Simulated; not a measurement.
# LuBr6YCs2, a composed functional: a self-consistent calculation at fixed positions

Program: an electronic-structure code (development build), plane waves with its own PAW datasets. The cell is a known structure type with other elements put in, then strained and with its atoms displaced. It was generated, and needn't be a real material.

## Input

Lengths are in Å, energies in eV and positions fractional. Keys for the starting density, mixing and convergence are left out.

```yaml
crystal:
  lattice:
    - [-0.001036, 5.617325, 5.615521]
    - [5.611328, 0.000761, 5.613723]
    - [5.611998, 5.616197, 9.1e-05]
  atoms:
    - { symbol: Lu, position: [0.491005, 0.521612, 0.484518] }
    - { symbol: Br, position: [0.760451, 0.226251, 0.213396] }
    - { symbol: Br, position: [0.215301, 0.73272, 0.282351] }
    - { symbol: Br, position: [0.18478, 0.85627, 0.716446] }
    - { symbol: Br, position: [0.741215, 0.271547, 0.698108] }
    - { symbol: Br, position: [0.274902, 0.255734, 0.736353] }
    - { symbol: Br, position: [0.717256, 0.762102, 0.292388] }
    - { symbol: "Y", position: [0.000463, 0.017386, 0.000342] }
    - { symbol: Cs, position: [0.249248, 0.299982, 0.246132] }
    - { symbol: Cs, position: [0.75254, 0.745515, 0.759916] }
kpoints:
  mp_grid: { grid: [3, 3, 3], shift: [0.0, 0.0, 0.0] }
magnetization:
  spin_polarized: false
scf:
  occupations: { method: fermi_dirac }
  lower_state_search: "off"
hamiltonian:
  pseudopotentials: { kind: paw }
  xc: { exchange: rpbe, correlation: none }
basis:
  ecutwfc: 420
```

## Result

- Free energy: -46099.5494 eV per cell, -4609.9549 eV per atom (its zero depends on the PAW datasets)
- Energy extrapolated to zero smearing: -46099.4341 eV per cell
- Valence electrons: 96
- k-points at the start of the run: 14
- Spin: not polarised

Electrons near each atom are the smooth valence density's integral over a sphere (radii in Å: Lu 1.40, Br 1.40, Y 1.40, Cs 1.40). The spheres may overlap, only waves up to 11 Å⁻¹ are summed, and the values aren't ionic charges.

| Atom | Electrons |
|---|---|
| Lu 1 | 22.93 |
| Br 2 | 6.28 |
| Br 3 | 6.19 |
| Br 4 | 6.20 |
| Br 5 | 6.18 |
| Br 6 | 6.17 |
| Br 7 | 6.18 |
| Y 8 | 9.15 |
| Cs 9 | 6.68 |
| Cs 10 | 6.67 |

Long-wave Fourier components of the smooth valence density, as its integral over the cell times exp(-iG·r), in electrons:

| h k l | d, Å | Re | Im |
|---|---|---|---|
| 1 0 0 | 6.484 | -11.8 | -0.75 |
| 1 1 1 | 6.483 | -10.5 | -1.52 |
| 0 0 1 | 6.483 | -17.8 | -2.16 |
| 0 1 0 | 6.482 | -12.4 | 1.20 |
| 1 0 1 | 5.616 | 27.8 | 4.85 |
| 1 1 0 | 5.615 | 28.6 | -0.15 |
| 0 1 1 | 5.612 | 29.5 | -0.43 |
| 2 1 1 | 3.971 | 27.0 | -0.30 |
| 0 1 -1 | 3.970 | 25.4 | -9.71 |
| 1 -1 0 | 3.970 | 28.7 | 2.23 |
| 1 0 -1 | 3.970 | 27.3 | -0.60 |
| 1 1 2 | 3.970 | 27.7 | -6.95 |
| 1 2 1 | 3.969 | 27.5 | -2.69 |
| 2 0 1 | 3.387 | -10.3 | -1.89 |

This state isn't known to be the ground state.
